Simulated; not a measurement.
# GdH2, B3LYP: a self-consistent calculation at fixed positions

Program: an electronic-structure code (development build), plane waves with its own PAW datasets. The cell is strained, with displaced atoms. It was generated, and needn't be a real material.

## Input

Lengths are in Å, energies in eV and positions fractional. Keys for the starting density, mixing and convergence are left out.

```yaml
crystal:
  lattice:
    - [0.021639, 2.684773, 2.677119]
    - [2.73675, -0.024715, 2.723473]
    - [2.737661, 2.732038, -0.025627]
  atoms:
    - { symbol: Gd, position: [0.032825, 0.992941, 0.008422], spin: 7.0 }
    - { symbol: H, position: [0.320475, 0.263317, 0.236992] }
    - { symbol: H, position: [0.730475, 0.797012, 0.632838] }
kpoints:
  mp_grid: { grid: [4, 3, 3], shift: [0, 0, 0] }
magnetization:
  spin_polarized: true
scf:
  occupations: { method: fermi_dirac }
hamiltonian:
  pseudopotentials: { kind: paw }
  xc: b3lyp
basis:
  ecutwfc: 420
```

## Result

The hybrid ran on the mesh above. Its free energy and density were then corrected to a 6×6×6 mesh, by adding the change that a BLYP run showed between the two meshes.

- Free energy: -9380.1104 eV per cell, -3126.7035 eV per atom (its zero depends on the PAW datasets)
- Valence electrons: 20
- k-points at the start of the run: 19
- Spin: collinear
- Total spin moment of the cell: about 7.2 μB

Electrons near each atom are the smooth valence density's integral over a sphere (radii in Å: Gd 1.40, H 0.66). The spheres may overlap, only waves up to 11 Å⁻¹ are summed, and the values aren't ionic charges. The spin moments are the program's own, from other spheres that don't overlap.

| Atom | Electrons | Spin moment, μB |
|---|---|---|
| Gd 1 | 15.65 | 6.75 |
| H 2 | 0.69 | -0.01 |
| H 3 | 0.71 | -0.01 |

Long-wave Fourier components of the smooth valence density, as the integral over the cell of the density times exp(-iG·r), in electrons:

| h k l | d, Å | Re | Im |
|---|---|---|---|
| 0 0 1 | 3.169 | 10.3 | -0.76 |
| 0 1 0 | 3.168 | 11.0 | 0.45 |
| 1 1 1 | 3.129 | 11.3 | -2.24 |
| 1 0 0 | 3.096 | 9.93 | -2.09 |
| 0 1 1 | 2.726 | 8.15 | -0.40 |
| 1 0 1 | 2.720 | 8.05 | -2.77 |
| 1 1 0 | 2.712 | 8.03 | -1.03 |
| 0 1 -1 | 1.947 | 6.96 | 0.08 |
| 1 1 2 | 1.934 | 6.59 | -1.32 |
| 1 2 1 | 1.930 | 6.97 | -1.17 |
| 1 -1 0 | 1.917 | 6.81 | -1.49 |
| 1 0 -1 | 1.915 | 6.79 | -1.46 |
| 2 1 1 | 1.896 | 6.14 | -2.51 |
| 1 0 2 | 1.655 | 4.80 | -1.06 |

This state isn't known to be the ground state. The atoms' spin moments are those before the correction to the finer mesh.
